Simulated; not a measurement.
# Cd2Ti2O6, r2SCAN: a self-consistent calculation at fixed positions

Program: an electronic-structure code (development build), plane waves with its own PAW datasets. The cell matches entry 1010902 of the Crystallography Open Database, at 1.046 times its volume per atom.

## Input

Lengths are in Å, energies in eV and positions fractional. Keys for the starting density, mixing and convergence are left out.

```yaml
crystal:
  lattice:
    - [3.80718257, 3.80718257, 0.0]
    - [3.80718257, -3.80718257, 0.0]
    - [0.0, 0.0, 3.80718257]
  atoms:
    - { symbol: Cd, position: [0.0, 0.0, 0.0] }
    - { symbol: Cd, position: [0.5, 0.5, 0.0] }
    - { symbol: Ti, position: [0.0, 0.5, 0.5], spin: 1.0 }
    - { symbol: Ti, position: [0.5, 0.0, 0.5], spin: 1.0 }
    - { symbol: O, position: [0.0, 0.0, 0.5] }
    - { symbol: O, position: [0.5, 0.5, 0.5] }
    - { symbol: O, position: [0.25, 0.25, 0.0] }
    - { symbol: O, position: [0.75, 0.75, 0.0] }
    - { symbol: O, position: [0.25, 0.75, 0.0] }
    - { symbol: O, position: [0.75, 0.25, 0.0] }
kpoints:
  mp_grid: { grid: [4, 4, 5], shift: [0.5, 0.5, 0.5] }
magnetization:
  spin_polarized: true
scf:
  occupations: { method: fermi_dirac, width: 0.019 }
hamiltonian:
  pseudopotentials: { kind: paw }
  xc: r2scan
basis:
  ecutwfc: 500
```

## Result

- Free energy: -24944.0485 eV per cell, -2494.4048 eV per atom (its zero depends on the PAW datasets)
- Energy extrapolated to zero smearing: -24944.0442 eV per cell
- Valence electrons: 100
- k-points at the start of the run: 9
- Spin: collinear
- Total spin moment of the cell: about 2.7 μB

Electrons near each atom are the smooth valence density's integral over a sphere (radii in Å: Cd 1.40, Ti 1.40, O 0.95). The spheres may overlap, only waves up to 11 Å⁻¹ are summed, and the values aren't ionic charges. The spin moments are the program's own, from other spheres that don't overlap.

| Atom | Electrons | Spin moment, μB |
|---|---|---|
| Cd 1 | 20.56 | -0.04 |
| Cd 2 | 20.56 | -0.04 |
| Ti 3 | 10.20 | 1.37 |
| Ti 4 | 10.20 | 1.37 |
| O 5 | 5.78 | -0.07 |
| O 6 | 5.78 | -0.07 |
| O 7 | 5.78 | -0.06 |
| O 8 | 5.78 | -0.06 |
| O 9 | 5.78 | -0.06 |
| O 10 | 5.78 | -0.06 |

Long-wave Fourier components of the smooth valence density, as the integral over the cell of the density times exp(-iG·r), in electrons:

| h k l | d, Å | Re | Im |
|---|---|---|---|
| 1 -1 0 | 3.807 | 23.9 | 0.00 |
| 0 0 1 | 3.807 | 23.9 | 0.00 |
| 1 1 0 | 3.807 | 23.9 | 0.00 |
| 0 2 0 | 2.692 | 29.5 | 0.00 |
| 1 -1 1 | 2.692 | 29.5 | 0.00 |
| 1 -1 -1 | 2.692 | 29.5 | 0.00 |
| 2 0 0 | 2.692 | 29.5 | 0.00 |
| 1 1 1 | 2.692 | 29.5 | 0.00 |
| 1 1 -1 | 2.692 | 29.5 | 0.00 |
| 0 2 1 | 2.198 | -10.8 | 0.00 |
| 0 2 -1 | 2.198 | -10.8 | 0.00 |
| 2 0 1 | 2.198 | -10.8 | 0.00 |
| 2 0 -1 | 2.198 | -10.8 | 0.00 |
| 2 -2 0 | 1.904 | 43.7 | 0.00 |

This state isn't known to be the ground state.
